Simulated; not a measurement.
# Zr2O2Si2, r2SCAN: a self-consistent calculation at fixed positions

Program: an electronic-structure code (development build), plane waves with its own PAW datasets. The cell matches entry 1538428 of the Crystallography Open Database, at 1.025 times its volume per atom.

## Input

Lengths are in Å, energies in eV and positions fractional. Keys for the starting density, mixing and convergence are left out.

```yaml
crystal:
  lattice:
    - [3.549543, 0.0, 0.0]
    - [0.0, 3.549543, 0.0]
    - [0.0, 0.0, 7.996557]
  atoms:
    - { symbol: Zr, position: [0.0, 0.5, 0.27] }
    - { symbol: Zr, position: [0.5, 0.0, 0.73] }
    - { symbol: O, position: [0.0, 0.5, 0.625] }
    - { symbol: O, position: [0.5, 0.0, 0.375] }
    - { symbol: Si, position: [0.0, 0.0, 0.0] }
    - { symbol: Si, position: [0.5, 0.5, 0.0] }
kpoints:
  mp_grid: { grid: [5, 5, 3], shift: [0.0, 0.0, 0.0] }
magnetization:
  spin_polarized: false
scf:
  occupations: { method: methfessel_paxton, width: 0.1598 }
  lower_state_search: "off"
hamiltonian:
  pseudopotentials: { kind: paw }
  xc: r2scan
basis:
  ecutwfc: 500
```

## Result

- Free energy: -10808.5830 eV per cell, -1801.4305 eV per atom (its zero depends on the PAW datasets)
- Energy extrapolated to zero smearing: -10808.5854 eV per cell
- Valence electrons: 44
- k-points at the start of the run: 12
- Spin: not polarised

Electrons near each atom are the smooth valence density's integral over a sphere (radii in Å: Zr 1.40, O 0.95, Si 1.40). The spheres may overlap, only waves up to 11 Å⁻¹ are summed, and the values aren't ionic charges.

| Atom | Electrons |
|---|---|
| Zr 1 | 9.70 |
| Zr 2 | 9.70 |
| O 3 | 5.49 |
| O 4 | 5.49 |
| Si 5 | 3.66 |
| Si 6 | 3.66 |

Long-wave Fourier components of the smooth valence density, as its integral over the cell times exp(-iG·r), in electrons:

| h k l | d, Å | Re | Im |
|---|---|---|---|
| 0 0 1 | 7.997 | -4.09 | 0.00 |
| 0 0 2 | 3.998 | -10.9 | 0.00 |
| 0 1 1 | 3.244 | 0.00 | 5.89 |
| 0 1 -1 | 3.244 | 0.00 | -5.89 |
| 1 0 1 | 3.244 | 0.00 | -5.89 |
| 1 0 -1 | 3.244 | 0.00 | 5.89 |
| 0 0 3 | 2.666 | 10.4 | 0.00 |
| 0 1 2 | 2.654 | 0.00 | 5.92 |
| 0 1 -2 | 2.654 | 0.00 | -5.92 |
| 1 0 2 | 2.654 | 0.00 | -5.92 |
| 1 0 -2 | 2.654 | 0.00 | 5.92 |
| 1 1 0 | 2.510 | -15.9 | 0.00 |
| 1 -1 0 | 2.510 | -15.9 | 0.00 |
| 1 1 1 | 2.395 | 7.18 | 0.00 |

This state isn't known to be the ground state.
